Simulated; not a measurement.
# Ir4Sb4S4, r2SCAN: a self-consistent calculation at fixed positions

Program: an electronic-structure code (development build), plane waves with its own PAW datasets. The cell is a slab in vacuum. It was generated, and needn't be a real material.

## Input

Lengths are in Å, energies in eV and positions fractional. Keys for the starting density, mixing and convergence are left out.

```yaml
crystal:
  lattice:
    - [6.229039, 0.0, 0.0]
    - [-0.002889, 6.236761, 0.0]
    - [0.0, 0.0, 21.6987576]
  atoms:
    - { symbol: Ir, position: [0.256307, 0.964966, 0.42098468] }
    - { symbol: Ir, position: [0.717687, 0.483674, 0.42725489] }
    - { symbol: Ir, position: [0.281356, 0.513414, 0.57449408] }
    - { symbol: Ir, position: [0.748012, 0.007858, 0.57175245] }
    - { symbol: Sb, position: [0.611774, 0.379165, 0.54383895] }
    - { symbol: Sb, position: [0.394466, 0.86725, 0.6082725] }
    - { symbol: Sb, position: [0.621574, 0.886576, 0.46525693] }
    - { symbol: Sb, position: [0.340457, 0.344558, 0.39325413] }
    - { symbol: S, position: [0.863183, 0.610888, 0.60041264] }
    - { symbol: S, position: [0.128528, 0.094298, 0.53811058] }
    - { symbol: S, position: [0.886308, 0.13464, 0.3917275] }
    - { symbol: S, position: [0.129899, 0.630207, 0.45343956] }
kpoints:
  mp_grid: { grid: [3, 3, 1], shift: [0.5, 0.0, 0.0] }
magnetization:
  spin_polarized: false
scf:
  occupations: { method: fermi_dirac }
  lower_state_search: "off"
hamiltonian:
  pseudopotentials: { kind: paw }
  xc: r2scan
efield:
  axis: 3
  dipole_correction: true
  amplitude: -0.175
basis:
  ecutwfc: 500
```

## Result

- Free energy: -77411.4698 eV per cell, -6450.9558 eV per atom (its zero depends on the PAW datasets)
- Energy extrapolated to zero smearing: -77411.3220 eV per cell
- Valence electrons: 152
- k-points at the start of the run: 5
- Spin: not polarised

Electrons near each atom are the smooth valence density's integral over a sphere (radii in Å: Ir 1.40, Sb 1.40, S 1.32). The spheres may overlap, only waves up to 11 Å⁻¹ are summed, and the values aren't ionic charges.

| Atom | Electrons |
|---|---|
| Ir 1 | 16.01 |
| Ir 2 | 15.85 |
| Ir 3 | 16.05 |
| Ir 4 | 16.06 |
| Sb 5 | 13.43 |
| Sb 6 | 13.23 |
| Sb 7 | 13.15 |
| Sb 8 | 13.13 |
| S 9 | 5.25 |
| S 10 | 5.17 |
| S 11 | 5.18 |
| S 12 | 5.28 |

Long-wave Fourier components of the smooth valence density, as its integral over the cell times exp(-iG·r), in electrons:

| h k l | d, Å | Re | Im |
|---|---|---|---|
| 0 0 1 | 21.699 | -133 | -0.05 |
| 0 0 2 | 10.849 | 82.3 | -0.27 |
| 0 0 3 | 7.233 | -21.3 | 1.07 |
| 0 1 0 | 6.237 | 1.71 | 1.01 |
| 1 0 0 | 6.229 | -29.3 | -1.65 |
| 0 1 1 | 5.994 | -11.6 | 1.00 |
| 0 1 -1 | 5.994 | 8.82 | -3.30 |
| 1 0 1 | 5.987 | 22.8 | -4.19 |
| 1 0 -1 | 5.987 | 28.6 | 2.00 |
| 0 0 4 | 5.425 | -29.2 | -2.11 |
| 0 1 2 | 5.407 | 13.9 | -1.03 |
| 0 1 -2 | 5.407 | -12.6 | 3.88 |
| 1 0 2 | 5.402 | -11.8 | 12.4 |
| 1 0 -2 | 5.402 | -21.2 | 3.11 |

This state isn't known to be the ground state.
